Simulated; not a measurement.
# Ge2BaCd2, LDA: a self-consistent calculation at fixed positions

Program: an electronic-structure code (development build), plane waves with its own PAW datasets. The cell is a crystal's, with a point defect. It was generated, and needn't be a real material.

## Input

Lengths are in Å, energies in eV and positions fractional. Keys for the starting density, mixing and convergence are left out.

```yaml
crystal:
  lattice:
    - [0.033909, 4.615433, -0.058353]
    - [4.676507, 0.033909, -0.023407]
    - [2.383829, 2.396022, -5.750535]
  atoms:
    - { symbol: Ge, position: [0.422121, 0.401796, 0.22635] }
    - { symbol: Ge, position: [0.606489, 0.633575, 0.785096] }
    - { symbol: Ba, position: [0.725263, 0.226931, 0.511654] }
    - { symbol: Cd, position: [0.249392, 0.742744, 0.507915] }
    - { symbol: Cd, position: [0.015118, 0.984103, 0.003561] }
kpoints:
  mp_grid: { grid: [4, 4, 3], shift: [0.5, 0.5, 0.5] }
magnetization:
  spin_polarized: false
scf:
  occupations: { method: fermi_dirac }
  lower_state_search: "off"
hamiltonian:
  pseudopotentials: { kind: paw }
  xc: lda
basis:
  ecutwfc: 420
```

## Result

- Free energy: -30445.1987 eV per cell, -6089.0397 eV per atom (its zero depends on the PAW datasets)
- Energy extrapolated to zero smearing: -30445.1454 eV per cell
- Valence electrons: 78
- k-points at the start of the run: 24
- Spin: not polarised

Electrons near each atom are the smooth valence density's integral over a sphere (radii in Å: Ge 1.40, Ba 1.40, Cd 1.40). The spheres may overlap, only waves up to 11 Å⁻¹ are summed, and the values aren't ionic charges.

| Atom | Electrons |
|---|---|
| Ge 1 | 12.96 |
| Ge 2 | 12.99 |
| Ba 3 | 7.69 |
| Cd 4 | 18.84 |
| Cd 5 | 18.59 |

Long-wave Fourier components of the smooth valence density, as its integral over the cell times exp(-iG·r), in electrons:

| h k l | d, Å | Re | Im |
|---|---|---|---|
| 0 0 1 | 5.708 | -2.60 | 0.85 |
| 0 1 1 | 4.342 | -2.25 | -6.59 |
| 1 0 1 | 4.316 | 1.64 | 10.6 |
| 0 1 0 | 4.312 | -0.75 | 14.1 |
| 1 0 0 | 4.241 | -3.76 | -10.4 |
| 1 1 1 | 3.308 | 15.8 | -5.96 |
| 1 -1 0 | 3.261 | 15.8 | -1.78 |
| 1 0 2 | 2.973 | 23.1 | -13.6 |
| 0 1 2 | 2.966 | 22.7 | 9.05 |
| 0 1 -1 | 2.938 | 23.7 | -9.16 |
| 1 0 -1 | 2.900 | 20.4 | 8.61 |
| 1 1 2 | 2.894 | 31.2 | -1.23 |
| 0 0 2 | 2.854 | 11.5 | -1.06 |
| 1 -1 1 | 2.845 | 29.1 | -4.18 |

This state isn't known to be the ground state.
